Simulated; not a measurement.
# GeC3N3, a composed functional: a self-consistent calculation at fixed positions

Program: an electronic-structure code (development build), plane waves with its own PAW datasets. The system is an isolated atom, molecule or cluster in a periodic box.

## Input

Lengths are in Å, energies in eV and positions fractional. Keys for the starting density, mixing and convergence are left out.

```yaml
crystal:
  lattice:
    - [16.441559, 0.0, 0.0]
    - [0.0, 16.441559, 0.0]
    - [0.0, 0.0, 16.441559]
  atoms:
    - { symbol: Ge, position: [0.5, 0.5, 0.5] }
    - { symbol: C, position: [0.605403437, 0.5, 0.543301504] }
    - { symbol: "N", position: [0.670663933, 0.5, 0.570111613] }
    - { symbol: C, position: [0.447298282, 0.591282054, 0.543301504] }
    - { symbol: "N", position: [0.414668033, 0.647799302, 0.570111613] }
    - { symbol: C, position: [0.447298282, 0.408717946, 0.543301504] }
    - { symbol: "N", position: [0.414668033, 0.352200698, 0.570111613] }
kpoints:
  mp_grid: { grid: [1, 1, 1], shift: [0, 0, 0] }
magnetization:
  spin_polarized: true
scf:
  occupations: { method: fermi_dirac, width: 0.0859 }
hamiltonian:
  pseudopotentials: { kind: paw }
  xc:
    exchange: pbe
    correlation: pbe
    exx: { coeff: 0.255, omega: 0.258 }
basis:
  ecutwfc: 420
```

## Result

- Free energy: -6193.5456 eV per cell, -884.7922 eV per atom (its zero depends on the PAW datasets)
- Valence electrons: 41
- k-points at the start of the run: 1
- Spin: collinear
- Total spin moment of the cell: about 1.0 μB

Electrons near each atom are the smooth valence density's integral over a sphere (radii in Å: Ge 1.40, C 1.06, N 1.02). The spheres may overlap, only waves up to 11 Å⁻¹ are summed, and the values aren't ionic charges. The spin moments are the program's own, from other spheres that don't overlap.

| Atom | Electrons | Spin moment, μB |
|---|---|---|
| Ge 1 | 13.56 | 0.14 |
| C 2 | 4.72 | 0.00 |
| N 3 | 5.19 | 0.03 |
| C 4 | 4.72 | 0.00 |
| N 5 | 5.19 | 0.03 |
| C 6 | 4.72 | 0.00 |
| N 7 | 5.19 | 0.03 |

Long-wave Fourier components of the smooth valence density, as its integral over the cell times exp(-iG·r), in electrons:

| h k l | d, Å | Re | Im |
|---|---|---|---|
| 0 0 1 | 16.442 | -38.4 | 9.71 |
| 0 1 0 | 16.442 | -34.9 | 0.00 |
| 1 0 0 | 16.442 | -34.9 | -0.88 |
| 0 1 1 | 11.626 | 32.9 | -7.47 |
| 0 1 -1 | 11.626 | 32.9 | 7.47 |
| 1 0 1 | 11.626 | 33.3 | -6.67 |
| 1 0 -1 | 11.626 | 32.6 | 8.26 |
| 1 1 0 | 11.626 | 29.7 | -1.62 |
| 1 -1 0 | 11.626 | 29.7 | -1.62 |
| 1 1 1 | 9.492 | -27.6 | 7.02 |
| 1 1 -1 | 9.492 | -28.8 | -4.10 |
| 1 -1 1 | 9.492 | -27.6 | 7.02 |
| 1 -1 -1 | 9.492 | -28.8 | -4.10 |
| 0 0 2 | 8.221 | 31.4 | -17.0 |

This state isn't known to be the ground state.
